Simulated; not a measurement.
# Ta2O7SrLi2, PBE: a self-consistent calculation at fixed positions

Program: an electronic-structure code (development build), plane waves with its own PAW datasets. The cell is a slab in vacuum. It was generated, and needn't be a real material.

## Input

Lengths are in Å, energies in eV and positions fractional. Keys for the starting density, mixing and convergence are left out.

```yaml
crystal:
  lattice:
    - [4.009317, 0.0, 0.0]
    - [1.985461, -9.322599, 0.0]
    - [0.0, 0.0, 17.71322566]
  atoms:
    - { symbol: Ta, position: [0.341833, 0.306429, 0.57321317] }
    - { symbol: Ta, position: [0.62456, 0.775035, 0.40641249] }
    - { symbol: O, position: [0.227307, 0.497787, 0.55219424] }
    - { symbol: O, position: [0.704451, 0.580297, 0.42588723] }
    - { symbol: O, position: [0.563348, 0.852051, 0.50842143] }
    - { symbol: O, position: [0.098113, 0.791698, 0.40123641] }
    - { symbol: O, position: [0.381084, 0.225993, 0.46139089] }
    - { symbol: O, position: [0.862986, 0.268966, 0.58113224] }
    - { symbol: Sr, position: [0.987561, 0.046269, 0.48847145] }
    - { symbol: O, position: [0.458489, 0.084408, 0.59876359] }
    - { symbol: Li, position: [0.688346, 0.567972, 0.54422897] }
    - { symbol: Li, position: [0.267294, 0.511427, 0.43872068] }
kpoints:
  mp_grid: { grid: [5, 2, 1], shift: [0.5, 0.5, 0.0] }
magnetization:
  spin_polarized: false
scf:
  occupations: { method: fermi_dirac }
hamiltonian:
  pseudopotentials: { kind: paw }
  xc: pbe
basis:
  ecutwfc: 420
efield:
  axis: 3
  dipole_correction: true
```

## Result

- Free energy: -27797.7670 eV per cell, -2316.4806 eV per atom (its zero depends on the PAW datasets)
- Energy extrapolated to zero smearing: -27797.6794 eV per cell
- Valence electrons: 84
- k-points at the start of the run: 5
- Spin: not polarised

Electrons near each atom are the smooth valence density's integral over a sphere (radii in Å: Ta 1.40, O 0.95, Sr 1.40, Li 1.40). The spheres may overlap, only waves up to 11 Å⁻¹ are summed, and the values aren't ionic charges.

| Atom | Electrons |
|---|---|
| Ta 1 | 11.61 |
| Ta 2 | 11.77 |
| O 3 | 5.78 |
| O 4 | 5.71 |
| O 5 | 5.56 |
| O 6 | 5.73 |
| O 7 | 5.54 |
| O 8 | 5.70 |
| Sr 9 | 8.01 |
| O 10 | 5.48 |
| Li 11 | 2.78 |
| Li 12 | 2.90 |

Long-wave Fourier components of the smooth valence density, as its integral over the cell times exp(-iG·r), in electrons:

| h k l | d, Å | Re | Im |
|---|---|---|---|
| 0 0 1 | 17.713 | -74.7 | -1.23 |
| 0 1 0 | 9.323 | 0.59 | -2.29 |
| 0 0 2 | 8.857 | 50.8 | 1.34 |
| 0 1 1 | 8.250 | 17.6 | 2.31 |
| 0 1 -1 | 8.250 | -18.5 | 3.62 |
| 0 1 2 | 6.421 | -28.3 | -2.77 |
| 0 1 -2 | 6.421 | 29.3 | -5.93 |
| 0 0 3 | 5.904 | -21.3 | -0.15 |
| 0 1 3 | 4.988 | 27.3 | 2.21 |
| 0 1 -3 | 4.988 | -30.1 | 7.99 |
| 0 2 0 | 4.661 | -12.2 | 1.36 |
| 0 2 1 | 4.508 | 9.55 | 3.28 |
| 0 2 -1 | 4.508 | 9.39 | -5.48 |
| 0 0 4 | 4.428 | -3.90 | -1.59 |

This state isn't known to be the ground state.
